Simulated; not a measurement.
# Lu2Bi2O8, r2SCAN: a self-consistent calculation at fixed positions

Program: an electronic-structure code (development build), plane waves with its own PAW datasets. The cell is a known structure type with other elements put in, at an estimated volume. It was generated, and needn't be a real material.

## Input

Lengths are in Å, energies in eV and positions fractional. Keys for the starting density, mixing and convergence are left out.

```yaml
crystal:
  lattice:
    - [-3.630045, 3.630045, 3.185559]
    - [3.630045, -3.630045, 3.185559]
    - [3.630045, 3.630045, -3.185559]
  atoms:
    - { symbol: Lu, position: [0.875, 0.125, 0.75] }
    - { symbol: Lu, position: [0.125, 0.875, 0.25] }
    - { symbol: Bi, position: [0.625, 0.375, 0.25] }
    - { symbol: Bi, position: [0.375, 0.625, 0.75] }
    - { symbol: O, position: [0.6467, 0.2182, 0.4285] }
    - { symbol: O, position: [0.2182, 0.2897, 0.5715] }
    - { symbol: O, position: [0.2897, 0.2182, 0.0715] }
    - { symbol: O, position: [0.2182, 0.6467, 0.9285] }
    - { symbol: O, position: [0.3533, 0.7818, 0.5715] }
    - { symbol: O, position: [0.7818, 0.3533, 0.0715] }
    - { symbol: O, position: [0.7103, 0.7818, 0.9285] }
    - { symbol: O, position: [0.7818, 0.7103, 0.4285] }
kpoints:
  mp_grid: { grid: [4, 4, 4], shift: [0.5, 0.5, 0.5] }
magnetization:
  spin_polarized: false
scf:
  occupations: { method: fermi_dirac }
  lower_state_search: "off"
hamiltonian:
  pseudopotentials: { kind: paw }
  xc: r2scan
basis:
  ecutwfc: 500
```

## Result

- Free energy: -58836.4321 eV per cell, -4903.0360 eV per atom (its zero depends on the PAW datasets)
- Energy extrapolated to zero smearing: -58836.4321 eV per cell
- Valence electrons: 128
- k-points at the start of the run: 11
- Spin: not polarised

Electrons near each atom are the smooth valence density's integral over a sphere (radii in Å: Lu 1.40, Bi 1.40, O 0.95). The spheres may overlap, only waves up to 11 Å⁻¹ are summed, and the values aren't ionic charges.

| Atom | Electrons |
|---|---|
| Lu 1 | 22.61 |
| Lu 2 | 22.61 |
| Bi 3 | 16.93 |
| Bi 4 | 16.93 |
| O 5 | 6.12 |
| O 6 | 6.12 |
| O 7 | 6.12 |
| O 8 | 6.12 |
| O 9 | 6.12 |
| O 10 | 6.12 |
| O 11 | 6.12 |
| O 12 | 6.12 |

Long-wave Fourier components of the smooth valence density, as its integral over the cell times exp(-iG·r), in electrons:

| h k l | d, Å | Re | Im |
|---|---|---|---|
| 0 1 0 | 4.789 | 8.95 | 0.00 |
| 0 1 -1 | 4.789 | -8.95 | 0.00 |
| 1 0 0 | 4.789 | 8.95 | 0.00 |
| 1 0 -1 | 4.789 | 8.95 | 0.00 |
| 1 -1 1 | 3.630 | -63.5 | 0.00 |
| 1 -1 -1 | 3.630 | 63.5 | 0.00 |
| 0 1 1 | 2.893 | 3.22 | 0.00 |
| 0 1 -2 | 2.893 | -3.22 | 0.00 |
| 1 0 1 | 2.893 | -3.22 | 0.00 |
| 1 0 -2 | 2.893 | -3.22 | 0.00 |
| 1 -2 0 | 2.893 | -3.22 | 0.00 |
| 1 -2 1 | 2.893 | -3.22 | 0.00 |
| 2 -1 0 | 2.893 | -3.22 | 0.00 |
| 2 -1 -1 | 2.893 | 3.22 | 0.00 |

This state isn't known to be the ground state.
